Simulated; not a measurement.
# O6W2, r2SCAN: a self-consistent calculation at fixed positions

Program: an electronic-structure code (development build), plane waves with its own PAW datasets. The cell matches entry 1521534 of the Crystallography Open Database, at 1.040 times its volume per atom.

## Input

Lengths are in Å, energies in eV and positions fractional. Keys for the starting density, mixing and convergence are left out.

```yaml
crystal:
  lattice:
    - [5.63203896, 0.0, 0.0]
    - [0.0, 5.63203896, 0.0]
    - [0.0, 0.0, 3.79488771]
  atoms:
    - { symbol: O, position: [0.25, 0.25, 0.478] }
    - { symbol: O, position: [0.75, 0.75, 0.522] }
    - { symbol: W, position: [0.25, 0.25, 0.9271] }
    - { symbol: W, position: [0.75, 0.75, 0.0729] }
    - { symbol: O, position: [0.0, 0.0, 0.0] }
    - { symbol: O, position: [0.5, 0.0, 0.0] }
    - { symbol: O, position: [0.5, 0.5, 0.0] }
    - { symbol: O, position: [0.0, 0.5, 0.0] }
kpoints:
  mp_grid: { grid: [3, 3, 5], shift: [0.0, 0.0, 0.5] }
magnetization:
  spin_polarized: false
scf:
  occupations: { method: fermi_dirac, width: 0.0734 }
  lower_state_search: "off"
hamiltonian:
  pseudopotentials: { kind: paw }
  xc: r2scan
basis:
  ecutwfc: 500
```

## Result

- Free energy: -24207.2797 eV per cell, -3025.9100 eV per atom (its zero depends on the PAW datasets)
- Energy extrapolated to zero smearing: -24207.2782 eV per cell
- Valence electrons: 64
- k-points at the start of the run: 9
- Spin: not polarised

Electrons near each atom are the smooth valence density's integral over a sphere (radii in Å: O 0.95, W 1.40). The spheres may overlap, only waves up to 11 Å⁻¹ are summed, and the values aren't ionic charges.

| Atom | Electrons |
|---|---|
| O 1 | 5.90 |
| O 2 | 5.90 |
| W 3 | 13.14 |
| W 4 | 13.14 |
| O 5 | 5.70 |
| O 6 | 5.70 |
| O 7 | 5.70 |
| O 8 | 5.70 |

Long-wave Fourier components of the smooth valence density, as its integral over the cell times exp(-iG·r), in electrons:

| h k l | d, Å | Re | Im |
|---|---|---|---|
| 1 1 0 | 3.982 | -28.1 | 0.00 |
| 1 -1 0 | 3.982 | 28.1 | 0.00 |
| 0 0 1 | 3.795 | 25.8 | 0.00 |
| 0 1 1 | 3.147 | 5.36 | 0.00 |
| 0 1 -1 | 3.147 | -5.36 | 0.00 |
| 1 0 1 | 3.147 | 5.36 | 0.00 |
| 1 0 -1 | 3.147 | -5.36 | 0.00 |
| 0 2 0 | 2.816 | -4.49 | 0.00 |
| 2 0 0 | 2.816 | -4.49 | 0.00 |
| 1 1 1 | 2.747 | -3.02 | 0.00 |
| 1 1 -1 | 2.747 | -3.02 | 0.00 |
| 1 -1 1 | 2.747 | 3.02 | 0.00 |
| 1 -1 -1 | 2.747 | 3.02 | 0.00 |
| 0 2 1 | 2.261 | 12.3 | 0.00 |

This state isn't known to be the ground state.
